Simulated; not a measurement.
# Ba2CrNiO6, PBE: a self-consistent calculation at fixed positions

Program: an electronic-structure code (development build), plane waves with its own PAW datasets. The cell is disordered. It was generated, and needn't be a real material.

## Input

Lengths are in Å, energies in eV and positions fractional. Keys for the starting density, mixing and convergence are left out.

```yaml
crystal:
  lattice:
    - [4.224112, -0.260132, -0.66062]
    - [-0.961638, 6.126557, 0.171424]
    - [0.731903, -0.341764, 5.223868]
  atoms:
    - { symbol: Ba, position: [0.668591, 0.997218, 0.679582] }
    - { symbol: Ba, position: [0.310247, 0.214121, 0.191249] }
    - { symbol: Cr, position: [0.184322, 0.417384, 0.713287] }
    - { symbol: Ni, position: [0.390551, 0.690397, 0.073196] }
    - { symbol: O, position: [0.736404, 0.978581, 0.181728] }
    - { symbol: O, position: [0.662611, 0.46662, 0.616469] }
    - { symbol: O, position: [0.949679, 0.678018, 0.718233] }
    - { symbol: O, position: [0.834733, 0.740698, 0.23981] }
    - { symbol: O, position: [0.852489, 0.336293, 0.413407] }
    - { symbol: O, position: [0.028365, 0.836706, 0.98377] }
kpoints:
  mp_grid: { grid: [4, 3, 4], shift: [0.5, 0.0, 0.5] }
magnetization:
  spin_polarized: false
scf:
  occupations: { method: fermi_dirac }
  lower_state_search: "off"
hamiltonian:
  pseudopotentials: { kind: paw }
  xc: pbe
basis:
  ecutwfc: 420
```

## Result

- Free energy: -24505.0056 eV per cell, -2450.5006 eV per atom (its zero depends on the PAW datasets)
- Energy extrapolated to zero smearing: -24504.8493 eV per cell
- Valence electrons: 88
- k-points at the start of the run: 24
- Spin: not polarised

Electrons near each atom are the smooth valence density's integral over a sphere (radii in Å: Ba 1.40, Cr 1.40, Ni 1.38, O 0.95). The spheres may overlap, only waves up to 11 Å⁻¹ are summed, and the values aren't ionic charges.

| Atom | Electrons |
|---|---|
| Ba 1 | 7.52 |
| Ba 2 | 7.58 |
| Cr 3 | 13.46 |
| Ni 4 | 17.64 |
| O 5 | 5.62 |
| O 6 | 5.55 |
| O 7 | 5.55 |
| O 8 | 5.47 |
| O 9 | 5.61 |
| O 10 | 5.60 |

Long-wave Fourier components of the smooth valence density, as its integral over the cell times exp(-iG·r), in electrons:

| h k l | d, Å | Re | Im |
|---|---|---|---|
| 0 1 0 | 6.044 | -10.5 | 12.2 |
| 0 0 1 | 5.275 | 9.58 | 0.58 |
| 1 0 0 | 4.180 | 0.26 | -1.76 |
| 0 1 -1 | 4.103 | 0.59 | 31.7 |
| 0 1 1 | 3.858 | 12.0 | 9.18 |
| 1 -1 0 | 3.854 | 0.42 | 15.3 |
| 1 0 -1 | 3.317 | -11.8 | -22.1 |
| 1 0 1 | 3.237 | -2.96 | -5.83 |
| 1 -1 1 | 3.136 | 3.51 | 6.37 |
| 1 1 0 | 3.133 | -1.47 | 8.38 |
| 1 -1 -1 | 3.088 | 1.47 | 10.9 |
| 0 2 0 | 3.022 | -7.64 | 3.98 |
| 1 1 -1 | 2.756 | 18.1 | 9.34 |
| 1 -2 0 | 2.751 | 2.05 | -3.23 |

This state isn't known to be the ground state.
